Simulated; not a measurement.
# Ti2Ta6, LDA +U with spin-orbit coupling: a self-consistent calculation at fixed positions

Program: an electronic-structure code (development build), plane waves with its own PAW datasets. The cell is a known structure type with other elements put in, at an estimated volume. It was generated, and needn't be a real material.

## Input

Lengths are in Å, energies in eV and positions fractional. Keys for the starting density, mixing and convergence are left out.

```yaml
crystal:
  lattice:
    - [4.03778314, 0.0, 4.03778314]
    - [0.0, 4.03778314, 0.0]
    - [4.03778314, 0.0, -4.03778314]
  atoms:
    - { symbol: Ti, position: [0.0, 0.0, 0.0], spin: 1, spin_axis: [-0.40753, -0.18381, 0.8945] }
    - { symbol: Ti, position: [0.5, 0.0, 0.5], spin: 1, spin_axis: [-0.40753, -0.18381, 0.8945] }
    - { symbol: Ta, position: [0.25, 0.5, 0.75] }
    - { symbol: Ta, position: [0.75, 0.5, 0.25] }
    - { symbol: Ta, position: [0.0, 0.0, 0.5] }
    - { symbol: Ta, position: [0.5, 0.0, 0.0] }
    - { symbol: Ta, position: [0.25, 0.5, 0.25] }
    - { symbol: Ta, position: [0.75, 0.5, 0.75] }
kpoints:
  mp_grid: { grid: [3, 5, 3], shift: [0.5, 0.5, 0.5] }
magnetization:
  noncollinear: true
  spin_orbit: true
scf:
  occupations: { method: gaussian, width: 0.0994 }
hamiltonian:
  pseudopotentials: { kind: paw_fr }
  xc: lda
  hubbard:
    projectors: all-electron-ortho-atomic
    sites: [{ species: Ti, l: d, u_eff: 2.83 }]
basis:
  ecutwfc: 420
```

## Result

- Free energy: -63118.7232 eV per cell, -7889.8404 eV per atom (its zero depends on the PAW datasets)
- Energy extrapolated to zero smearing: -63118.6948 eV per cell
- Valence electrons: 102
- k-points at the start of the run: 23
- Spin: spinor wavefunctions
- Total spin moment of the cell: about (0.0, -0.3, 1.4) μB

Electrons near each atom are the smooth valence density's integral over a sphere (radii in Å: Ti 1.40, Ta 1.40). The spheres may overlap, only waves up to 11 Å⁻¹ are summed, and the values aren't ionic charges. The spin moments are the program's own, under a smooth weight round each atom that overlaps its neighbours', so an atom can show some of a neighbour's spin and they needn't add up to the total.

| Atom | Electrons | Spin moment (x, y, z), μB |
|---|---|---|
| Ti 1 | 11.24 | 0.01, -0.09, 0.44 |
| Ti 2 | 11.24 | 0.01, -0.09, 0.44 |
| Ta 3 | 11.57 | 0.00, 0.00, 0.01 |
| Ta 4 | 11.57 | 0.00, 0.00, 0.01 |
| Ta 5 | 11.57 | 0.00, -0.01, 0.04 |
| Ta 6 | 11.57 | 0.00, -0.01, 0.04 |
| Ta 7 | 11.57 | 0.00, 0.00, 0.01 |
| Ta 8 | 11.57 | 0.00, 0.00, 0.01 |

Eigenvalues of the Hubbard occupation matrices (spin and orbital together):

- Ti 1 3d: 0.18 0.18 0.23 0.24 0.25 0.26 0.26 0.39 0.40 0.43
- Ti 2 3d: 0.18 0.18 0.23 0.24 0.25 0.26 0.26 0.39 0.40 0.43

Long-wave Fourier components of the smooth valence density, as its integral over the cell times exp(-iG·r), in electrons:

| h k l | d, Å | Re | Im |
|---|---|---|---|
| 0 1 0 | 4.038 | 0.21 | 0.00 |
| 1 0 1 | 4.038 | 0.23 | 0.00 |
| 1 0 -1 | 4.038 | 0.23 | 0.00 |
| 0 0 2 | 2.855 | 1.55 | 0.00 |
| 1 1 1 | 2.855 | 1.54 | 0.00 |
| 1 1 -1 | 2.855 | 1.54 | 0.00 |
| 1 -1 1 | 2.855 | 1.54 | 0.00 |
| 1 -1 -1 | 2.855 | 1.54 | 0.00 |
| 2 0 0 | 2.855 | 1.55 | 0.00 |
| 0 1 2 | 2.331 | 39.0 | 0.00 |
| 0 1 -2 | 2.331 | 39.0 | 0.00 |
| 2 1 0 | 2.331 | 39.0 | 0.00 |
| 2 -1 0 | 2.331 | 39.0 | 0.00 |
| 0 2 0 | 2.019 | 30.7 | 0.00 |

This state isn't known to be the ground state.
